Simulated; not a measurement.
# Ba2Zn2Ge2F2, r2SCAN: a self-consistent calculation at fixed positions

Program: an electronic-structure code (development build), plane waves with its own PAW datasets. The cell is a known structure type with other elements put in, at an estimated volume. It was generated, and needn't be a real material.

## Input

Lengths are in Å, energies in eV and positions fractional. Keys for the starting density, mixing and convergence are left out.

```yaml
crystal:
  lattice:
    - [4.158432, 0.0, 0.0]
    - [0.0, 4.158432, 0.0]
    - [0.0, 0.0, 9.46219]
  atoms:
    - { symbol: Ba, position: [0.25, 0.25, 0.33177] }
    - { symbol: Ba, position: [0.75, 0.75, 0.66823] }
    - { symbol: Zn, position: [0.25, 0.75, 0.0] }
    - { symbol: Zn, position: [0.75, 0.25, 0.0] }
    - { symbol: Ge, position: [0.75, 0.75, 0.1491] }
    - { symbol: Ge, position: [0.25, 0.25, 0.8509] }
    - { symbol: F, position: [0.25, 0.75, 0.5] }
    - { symbol: F, position: [0.75, 0.25, 0.5] }
kpoints:
  mp_grid: { grid: [4, 4, 2], shift: [0.0, 0.0, 0.0] }
magnetization:
  spin_polarized: false
scf:
  occupations: { method: fermi_dirac }
  lower_state_search: "off"
hamiltonian:
  pseudopotentials: { kind: paw }
  xc: r2scan
basis:
  ecutwfc: 500
```

## Result

- Free energy: -28813.8171 eV per cell, -3601.7271 eV per atom (its zero depends on the PAW datasets)
- Energy extrapolated to zero smearing: -28813.7633 eV per cell
- Valence electrons: 86
- k-points at the start of the run: 12
- Spin: not polarised

Electrons near each atom are the smooth valence density's integral over a sphere (radii in Å: Ba 1.40, Zn 1.40, Ge 1.40, F 0.96). The spheres may overlap, only waves up to 11 Å⁻¹ are summed, and the values aren't ionic charges.

| Atom | Electrons |
|---|---|
| Ba 1 | 7.35 |
| Ba 2 | 7.35 |
| Zn 3 | 11.46 |
| Zn 4 | 11.46 |
| Ge 5 | 13.10 |
| Ge 6 | 13.10 |
| F 7 | 6.73 |
| F 8 | 6.73 |

Long-wave Fourier components of the smooth valence density, as its integral over the cell times exp(-iG·r), in electrons:

| h k l | d, Å | Re | Im |
|---|---|---|---|
| 0 0 1 | 9.462 | 16.5 | 0.00 |
| 0 0 2 | 4.731 | 19.8 | 0.00 |
| 0 1 1 | 3.807 | 9.14 | 0.00 |
| 0 1 -1 | 3.807 | -9.14 | 0.00 |
| 1 0 1 | 3.807 | 9.14 | 0.00 |
| 1 0 -1 | 3.807 | -9.14 | 0.00 |
| 0 0 3 | 3.154 | -5.59 | 0.00 |
| 0 1 2 | 3.123 | 25.2 | 0.00 |
| 0 1 -2 | 3.123 | -25.2 | 0.00 |
| 1 0 2 | 3.123 | 25.2 | 0.00 |
| 1 0 -2 | 3.123 | -25.2 | 0.00 |
| 1 1 0 | 2.941 | 1.92 | 0.00 |
| 1 -1 0 | 2.941 | -1.92 | 0.00 |
| 1 1 1 | 2.808 | -2.49 | 0.00 |

This state isn't known to be the ground state.
